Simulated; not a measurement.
# YbBi2Mg2, PBE: a self-consistent calculation at fixed positions

Program: an electronic-structure code (development build), plane waves with its own PAW datasets. The cell is strained, with displaced atoms. It was generated, and needn't be a real material.

## Input

Lengths are in Å, energies in eV and positions fractional. Keys for the starting density, mixing and convergence are left out.

```yaml
crystal:
  lattice:
    - [2.340832, 4.056133, -0.024772]
    - [-2.339145, 4.055159, 0.004585]
    - [-0.047492, -0.018855, 7.538809]
  atoms:
    - { symbol: Yb, position: [0.0035, 0.961256, 0.982441] }
    - { symbol: Bi, position: [0.619644, 0.685661, 0.24095] }
    - { symbol: Bi, position: [0.291082, 0.347415, 0.754613] }
    - { symbol: Mg, position: [0.637485, 0.703597, 0.653711] }
    - { symbol: Mg, position: [0.341253, 0.338959, 0.375088] }
kpoints:
  mp_grid: { grid: [5, 5, 3], shift: [0.0, 0.5, 0.0] }
magnetization:
  spin_polarized: false
scf:
  occupations: { method: fermi_dirac }
  lower_state_search: "off"
hamiltonian:
  pseudopotentials: { kind: paw }
  xc: pbe
basis:
  ecutwfc: 420
```

## Result

- Free energy: -42437.8133 eV per cell, -8487.5627 eV per atom (its zero depends on the PAW datasets)
- Energy extrapolated to zero smearing: -42437.7840 eV per cell
- Valence electrons: 74
- k-points at the start of the run: 38
- Spin: not polarised

Electrons near each atom are the smooth valence density's integral over a sphere (radii in Å: Yb 1.40, Bi 1.40, Mg 1.40). The spheres may overlap, only waves up to 11 Å⁻¹ are summed, and the values aren't ionic charges.

| Atom | Electrons |
|---|---|
| Yb 1 | 22.03 |
| Bi 2 | 13.06 |
| Bi 3 | 13.14 |
| Mg 4 | 8.96 |
| Mg 5 | 8.93 |

Long-wave Fourier components of the smooth valence density, as its integral over the cell times exp(-iG·r), in electrons:

| h k l | d, Å | Re | Im |
|---|---|---|---|
| 0 0 1 | 7.538 | 11.4 | 3.48 |
| 1 1 0 | 4.056 | 0.63 | 2.85 |
| 1 0 0 | 4.054 | -0.71 | -4.03 |
| 0 1 0 | 4.053 | 1.89 | 6.52 |
| 0 0 2 | 3.769 | -4.33 | 4.02 |
| 1 0 -1 | 3.591 | 16.8 | -4.41 |
| 0 1 1 | 3.582 | 26.5 | 6.29 |
| 1 1 -1 | 3.579 | 28.1 | 4.47 |
| 1 1 1 | 3.564 | 15.3 | 0.38 |
| 0 1 -1 | 3.557 | 15.7 | 3.76 |
| 1 0 1 | 3.551 | 29.3 | 6.20 |
| 1 0 -2 | 2.779 | 12.4 | -4.50 |
| 0 1 2 | 2.772 | 34.6 | 2.33 |
| 1 1 -2 | 2.768 | 36.6 | 2.63 |

This state isn't known to be the ground state.
